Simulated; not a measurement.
# Si4In2Sn4, PBE0: a self-consistent calculation at fixed positions

Program: an electronic-structure code (development build), plane waves with its own PAW datasets. The cell is a known structure type with other elements put in, at an estimated volume. It was generated, and needn't be a real material.

## Input

Lengths are in Å, energies in eV and positions fractional. Keys for the starting density, mixing and convergence are left out.

```yaml
crystal:
  lattice:
    - [5.721983, 3.541658, 0.0]
    - [5.721983, -3.541658, 0.0]
    - [0.0, 0.0, -6.256777]
  atoms:
    - { symbol: Si, position: [0.3345, 0.0255, 0.7231] }
    - { symbol: Si, position: [0.6655, 0.9745, 0.2231] }
    - { symbol: Si, position: [0.9745, 0.6655, 0.7231] }
    - { symbol: Si, position: [0.0255, 0.3345, 0.2231] }
    - { symbol: In, position: [0.215, 0.785, 0.77] }
    - { symbol: In, position: [0.785, 0.215, 0.27] }
    - { symbol: Sn, position: [0.3439, 0.0903, 0.3717] }
    - { symbol: Sn, position: [0.6561, 0.9097, 0.8717] }
    - { symbol: Sn, position: [0.9097, 0.6561, 0.3717] }
    - { symbol: Sn, position: [0.0903, 0.3439, 0.8717] }
kpoints:
  mp_grid: { grid: [2, 2, 2], shift: [0, 0, 0] }
magnetization:
  spin_polarized: false
scf:
  occupations: { method: fermi_dirac }
hamiltonian:
  pseudopotentials: { kind: paw }
  xc: pbe0
basis:
  ecutwfc: 420
```

## Result

The hybrid ran on the mesh above. Its free energy and density were then corrected to a 3×3×3 mesh, by adding the change that a PBE run showed between the two meshes.

- Free energy: -37837.5699 eV per cell, -3783.7570 eV per atom (its zero depends on the PAW datasets)
- Valence electrons: 98
- k-points at the start of the run: 6
- Spin: not polarised

Electrons near each atom are the smooth valence density's integral over a sphere (radii in Å: Si 1.40, In 1.40, Sn 1.40). The spheres may overlap, only waves up to 11 Å⁻¹ are summed, and the values aren't ionic charges.

| Atom | Electrons |
|---|---|
| Si 1 | 4.64 |
| Si 2 | 4.64 |
| Si 3 | 4.64 |
| Si 4 | 4.64 |
| In 5 | 11.98 |
| In 6 | 11.98 |
| Sn 7 | 12.96 |
| Sn 8 | 12.96 |
| Sn 9 | 12.96 |
| Sn 10 | 12.96 |

Long-wave Fourier components of the smooth valence density, as its integral over the cell times exp(-iG·r), in electrons:

| h k l | d, Å | Re | Im |
|---|---|---|---|
| 0 1 0 | 6.023 | 14.5 | 0.00 |
| 1 0 0 | 6.023 | 14.5 | 0.00 |
| 1 1 0 | 5.722 | -28.6 | 0.00 |
| 1 0 1 | 4.339 | 17.4 | 2.44 |
| 1 0 -1 | 4.339 | -17.4 | 2.44 |
| 0 1 1 | 4.339 | -17.4 | -2.44 |
| 0 1 -1 | 4.339 | 17.4 | -2.44 |
| 1 -1 0 | 3.542 | -18.8 | 0.00 |
| 1 2 0 | 3.359 | -14.2 | 0.00 |
| 2 1 0 | 3.359 | -14.2 | 0.00 |
| 0 0 2 | 3.128 | -21.6 | 36.0 |
| 1 -1 1 | 3.082 | -12.9 | 23.2 |
| 1 -1 -1 | 3.082 | 12.9 | 23.2 |
| 0 2 0 | 3.011 | -11.9 | 0.00 |

This state isn't known to be the ground state.
